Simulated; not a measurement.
# Cr2N2, PBE: a self-consistent calculation at fixed positions

Program: an electronic-structure code (development build), plane waves with its own PAW datasets. The cell is a known structure type with other elements put in, at an estimated volume, with no exact symmetry. It was generated, and needn't be a real material.

## Input

Lengths are in Å, energies in eV and positions fractional. Keys for the starting density, mixing and convergence are left out.

```yaml
crystal:
  lattice:
    - [0.005201, 2.088007, 2.097636]
    - [2.140434, -0.001648, 2.104485]
    - [4.283638, 4.19248, -0.006064]
  atoms:
    - { symbol: Cr, position: [0.022501, 0.026218, 0.4878255], spin: 1.81, spin_axis: [0.0, 0.0, 1.0] }
    - { symbol: "N", position: [0.523625, 0.491818, 0.2437635] }
    - { symbol: Cr, position: [0.022501, 0.026218, 0.9878255], spin: 1.81, spin_axis: [0.9943, 0.0, 0.10662] }
    - { symbol: "N", position: [0.523625, 0.491818, 0.7437635] }
kpoints:
  mp_grid: { grid: [7, 7, 4], shift: [0.5, 0.5, 0.0] }
magnetization:
  noncollinear: true
  spin_orbit: false
scf:
  occupations: { method: gaussian, width: 0.0945 }
hamiltonian:
  pseudopotentials: { kind: paw }
  xc: pbe
basis:
  ecutwfc: 420
```

## Result

The moments were held by a constraint that the input above leaves out: spin_locking {"lock_directions": true}.

- Free energy: -7524.9526 eV per cell, -1881.2381 eV per atom (its zero depends on the PAW datasets)
- Energy extrapolated to zero smearing: -7524.9509 eV per cell
- Valence electrons: 38
- k-points at the start of the run: 99
- Spin: spinor wavefunctions
- Total spin moment of the cell: about (2.6, 0.0, 2.9) μB

Electrons near each atom are the smooth valence density's integral over a sphere (radii in Å: Cr 1.40, N 1.02). The spheres may overlap, only waves up to 11 Å⁻¹ are summed, and the values aren't ionic charges. The spin moments are the program's own, under a smooth weight round each atom that overlaps its neighbours', so an atom can show some of a neighbour's spin and they needn't add up to the total.

| Atom | Electrons | Spin moment (x, y, z), μB |
|---|---|---|
| Cr 1 | 13.82 | 0.00, 0.00, 2.40 |
| N 2 | 4.96 | 0.18, 0.00, 0.22 |
| Cr 3 | 13.82 | 2.38, 0.00, 0.26 |
| N 4 | 4.96 | 0.20, 0.00, 0.20 |

Long-wave Fourier components of the smooth valence density, as its integral over the cell times exp(-iG·r), in electrons:

| h k l | d, Å | Re | Im |
|---|---|---|---|
| 0 0 2 | 2.443 | 10.3 | 2.04 |
| 0 1 0 | 2.441 | 10.3 | -2.97 |
| 1 1 2 | 2.438 | 10.3 | -2.37 |
| 1 0 0 | 2.430 | 10.3 | -1.43 |
| 0 1 2 | 2.139 | 18.8 | 0.43 |
| 1 1 0 | 2.103 | 17.8 | -4.64 |
| 1 0 2 | 2.093 | 18.3 | -0.15 |
| 1 2 2 | 1.501 | 10.6 | -2.72 |
| 1 1 4 | 1.498 | 11.0 | 0.12 |
| 1 0 -2 | 1.498 | 10.6 | -3.06 |
| 1 -1 0 | 1.494 | 10.9 | -0.21 |
| 0 1 -2 | 1.487 | 10.4 | -2.81 |
| 2 1 2 | 1.480 | 10.3 | -2.86 |
| 1 2 4 | 1.286 | 5.40 | -1.22 |
